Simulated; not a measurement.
# Rb2Cu5Fe2, r2SCAN: a self-consistent calculation at fixed positions

Program: an electronic-structure code (development build), plane waves with its own PAW datasets. The cell is a crystal's, with a point defect. It was generated, and needn't be a real material.

## Input

Lengths are in Å, energies in eV and positions fractional. Keys for the starting density, mixing and convergence are left out.

```yaml
crystal:
  lattice:
    - [3.256717, 5.529217, -0.052432]
    - [-3.262833, 5.532748, -0.043393]
    - [-0.007535, -0.046117, 5.355381]
  atoms:
    - { symbol: Rb, position: [0.360533, 0.314976, 0.749685] }
    - { symbol: Rb, position: [0.65777, 0.65383, 0.255349] }
    - { symbol: Cu, position: [0.172324, 0.175349, 0.274495] }
    - { symbol: Cu, position: [0.814059, 0.313202, 0.746606] }
    - { symbol: Cu, position: [0.866499, 0.856207, 0.76234] }
    - { symbol: Cu, position: [0.142268, 0.71646, 0.248569] }
    - { symbol: Cu, position: [0.310192, 0.867185, 0.714075] }
    - { symbol: Fe, position: [0.978245, 0.029006, 0.040532] }
    - { symbol: Fe, position: [0.011051, 0.97575, 0.503568] }
kpoints:
  mp_grid: { grid: [3, 3, 4], shift: [0.0, 0.0, 0.0] }
magnetization:
  spin_polarized: false
scf:
  occupations: { method: gaussian, width: 0.0244 }
  lower_state_search: "off"
hamiltonian:
  pseudopotentials: { kind: paw }
  xc: r2scan
basis:
  ecutwfc: 500
```

## Result

- Free energy: -48671.2536 eV per cell, -5407.9171 eV per atom (its zero depends on the PAW datasets)
- Energy extrapolated to zero smearing: -48671.2511 eV per cell
- Valence electrons: 145
- k-points at the start of the run: 19
- Spin: not polarised

Electrons near each atom are the smooth valence density's integral over a sphere (radii in Å: Rb 1.40, Cu 1.40, Fe 1.40). The spheres may overlap, only waves up to 11 Å⁻¹ are summed, and the values aren't ionic charges.

| Atom | Electrons |
|---|---|
| Rb 1 | 7.51 |
| Rb 2 | 7.51 |
| Cu 3 | 18.44 |
| Cu 4 | 18.51 |
| Cu 5 | 18.84 |
| Cu 6 | 19.01 |
| Cu 7 | 18.64 |
| Fe 8 | 16.12 |
| Fe 9 | 16.79 |

Long-wave Fourier components of the smooth valence density, as its integral over the cell times exp(-iG·r), in electrons:

| h k l | d, Å | Re | Im |
|---|---|---|---|
| 0 1 0 | 5.619 | 41.9 | 11.0 |
| 1 0 0 | 5.614 | 51.7 | -14.8 |
| 1 1 0 | 5.530 | 40.9 | -11.5 |
| 0 0 1 | 5.355 | -6.13 | 13.8 |
| 1 0 -1 | 3.897 | 29.9 | 18.3 |
| 0 1 -1 | 3.889 | -4.19 | -11.9 |
| 1 1 -1 | 3.881 | 0.08 | -5.70 |
| 0 1 1 | 3.864 | -1.91 | 4.88 |
| 1 0 1 | 3.853 | -28.8 | -1.27 |
| 1 1 1 | 3.814 | -1.68 | 16.3 |
| 1 -1 0 | 3.260 | 19.4 | -13.0 |
| 1 2 0 | 3.211 | -8.92 | 7.87 |
| 2 1 0 | 3.208 | 18.8 | 15.0 |
| 0 2 0 | 2.810 | -19.1 | 19.3 |

This state isn't known to be the ground state.
